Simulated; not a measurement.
# CeO3V, HSE06: a self-consistent calculation at fixed positions

Program: an electronic-structure code (development build), plane waves with its own PAW datasets. The cell matches entry 4124857 of the Crystallography Open Database, at 0.988 times its volume per atom.

## Input

Lengths are in Å, energies in eV and positions fractional. Keys for the starting density, mixing and convergence are left out.

```yaml
crystal:
  lattice:
    - [3.88465, 0.0, 0.0]
    - [0.0, 3.88465, 0.0]
    - [0.0, 0.0, 3.88465]
  atoms:
    - { symbol: Ce, position: [0.0, 0.0, 0.0], spin: 1.0 }
    - { symbol: O, position: [0.5, 0.5, 0.0] }
    - { symbol: O, position: [0.0, 0.5, 0.5] }
    - { symbol: O, position: [0.5, 0.0, 0.5] }
    - { symbol: V, position: [0.5, 0.5, 0.5], spin: 2.0 }
kpoints:
  mp_grid: { grid: [5, 5, 5], shift: [0, 0, 0] }
magnetization:
  spin_polarized: true
scf:
  occupations: { method: fermi_dirac }
hamiltonian:
  pseudopotentials: { kind: paw }
  xc: hse06
basis:
  ecutwfc: 420
```

## Result

- Free energy: -11199.5299 eV per cell, -2239.9060 eV per atom (its zero depends on the PAW datasets)
- Energy extrapolated to zero smearing: -11199.5289 eV per cell
- Valence electrons: 43
- k-points at the start of the run: 10
- Spin: collinear
- Total spin moment of the cell: about 3.0 μB

Electrons near each atom are the smooth valence density's integral over a sphere (radii in Å: Ce 1.40, O 0.95, V 1.40). The spheres may overlap, only waves up to 11 Å⁻¹ are summed, and the values aren't ionic charges. The spin moments are the program's own, from other spheres that don't overlap.

| Atom | Electrons | Spin moment, μB |
|---|---|---|
| Ce 1 | 9.12 | 1.00 |
| O 2 | 5.80 | 0.01 |
| O 3 | 5.80 | 0.01 |
| O 4 | 5.80 | 0.01 |
| V 5 | 13.42 | 1.45 |

Long-wave Fourier components of the smooth valence density, as the integral over the cell of the density times exp(-iG·r), in electrons:

| h k l | d, Å | Re | Im |
|---|---|---|---|
| 0 0 1 | 3.885 | -8.36 | 0.00 |
| 0 1 0 | 3.885 | -8.36 | 0.00 |
| 1 0 0 | 3.885 | -8.36 | 0.00 |
| 0 1 1 | 2.747 | 7.41 | 0.00 |
| 0 1 -1 | 2.747 | 7.31 | 0.00 |
| 1 0 1 | 2.747 | 7.31 | 0.00 |
| 1 0 -1 | 2.747 | 7.41 | 0.00 |
| 1 1 0 | 2.747 | 7.31 | 0.00 |
| 1 -1 0 | 2.747 | 7.41 | 0.00 |
| 1 1 1 | 2.243 | 6.54 | 0.00 |
| 1 1 -1 | 2.243 | 6.54 | 0.00 |
| 1 -1 1 | 2.243 | 6.54 | 0.00 |
| 1 -1 -1 | 2.243 | 6.46 | 0.00 |
| 0 0 2 | 1.942 | 15.6 | 0.00 |

This state isn't known to be the ground state. A hybrid can settle in a wrong state on a partly filled d or f shell, so these values are doubtful.
